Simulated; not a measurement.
# Mg4Sn4Ni8, PBE: a self-consistent calculation at fixed positions

Program: an electronic-structure code (development build), plane waves with its own PAW datasets. The cell is strained, with displaced atoms. It was generated, and needn't be a real material.

## Input

Lengths are in Å, energies in eV and positions fractional. Keys for the starting density, mixing and convergence are left out.

```yaml
crystal:
  lattice:
    - [-3.004804, 3.031809, 5.940568]
    - [3.111888, -2.968001, 5.962206]
    - [3.013446, 2.955005, 0.042723]
  atoms:
    - { symbol: Mg, position: [0.214786, 0.27258, 0.009998] }
    - { symbol: Mg, position: [0.259388, 0.746839, 0.501086] }
    - { symbol: Mg, position: [0.775397, 0.241967, 0.497055] }
    - { symbol: Mg, position: [0.739983, 0.765496, 0.988902] }
    - { symbol: Sn, position: [0.00035, 0.978644, 0.970557] }
    - { symbol: Sn, position: [0.983964, 0.493234, 0.511888] }
    - { symbol: Sn, position: [0.54734, 0.982461, 0.50297] }
    - { symbol: Sn, position: [0.495306, 0.499582, 0.989162] }
    - { symbol: Ni, position: [0.116422, 0.143854, 0.510748] }
    - { symbol: Ni, position: [0.106694, 0.624855, 0.017839] }
    - { symbol: Ni, position: [0.611093, 0.145823, 0.019092] }
    - { symbol: Ni, position: [0.6226, 0.646712, 0.468605] }
    - { symbol: Ni, position: [0.390312, 0.351909, 0.474556] }
    - { symbol: Ni, position: [0.369532, 0.880932, 0.979394] }
    - { symbol: Ni, position: [0.87509, 0.398976, 0.980081] }
    - { symbol: Ni, position: [0.877626, 0.874367, 0.498462] }
kpoints:
  mp_grid: { grid: [3, 3, 4], shift: [0.5, 0.5, 0.0] }
magnetization:
  spin_polarized: false
scf:
  occupations: { method: fermi_dirac }
  lower_state_search: "off"
hamiltonian:
  pseudopotentials: { kind: paw }
  xc: pbe
basis:
  ecutwfc: 420
```

## Result

- Free energy: -78511.1510 eV per cell, -4906.9469 eV per atom (its zero depends on the PAW datasets)
- Energy extrapolated to zero smearing: -78511.0231 eV per cell
- Valence electrons: 240
- k-points at the start of the run: 19
- Spin: not polarised

Electrons near each atom are the smooth valence density's integral over a sphere (radii in Å: Mg 1.40, Sn 1.40, Ni 1.38). The spheres may overlap, only waves up to 11 Å⁻¹ are summed, and the values aren't ionic charges.

| Atom | Electrons |
|---|---|
| Mg 1 | 9.52 |
| Mg 2 | 9.40 |
| Mg 3 | 9.52 |
| Mg 4 | 9.66 |
| Sn 5 | 12.66 |
| Sn 6 | 12.81 |
| Sn 7 | 12.77 |
| Sn 8 | 12.63 |
| Ni 9 | 17.85 |
| Ni 10 | 17.92 |
| Ni 11 | 17.92 |
| Ni 12 | 17.97 |
| Ni 13 | 17.79 |
| Ni 14 | 17.79 |
| Ni 15 | 18.04 |
| Ni 16 | 18.12 |

Long-wave Fourier components of the smooth valence density, as its integral over the cell times exp(-iG·r), in electrons:

| h k l | d, Å | Re | Im |
|---|---|---|---|
| 0 1 0 | 6.968 | -1.15 | 1.15 |
| 1 0 0 | 6.937 | 3.12 | 6.05 |
| 1 1 0 | 5.950 | -7.30 | 0.93 |
| 1 -1 0 | 4.283 | 0.17 | 1.40 |
| 0 0 1 | 4.219 | -0.12 | -0.73 |
| 0 1 1 | 3.654 | -6.00 | 6.26 |
| 1 0 -1 | 3.611 | 0.11 | -11.1 |
| 1 2 0 | 3.606 | 7.32 | 5.16 |
| 1 0 1 | 3.599 | 1.24 | 1.03 |
| 2 1 0 | 3.593 | -5.15 | -7.99 |
| 0 1 -1 | 3.566 | -4.81 | -2.46 |
| 0 2 0 | 3.484 | -3.82 | 7.96 |
| 1 1 1 | 3.475 | 13.2 | 3.25 |
| 2 0 0 | 3.468 | 15.9 | -3.34 |

This state isn't known to be the ground state.
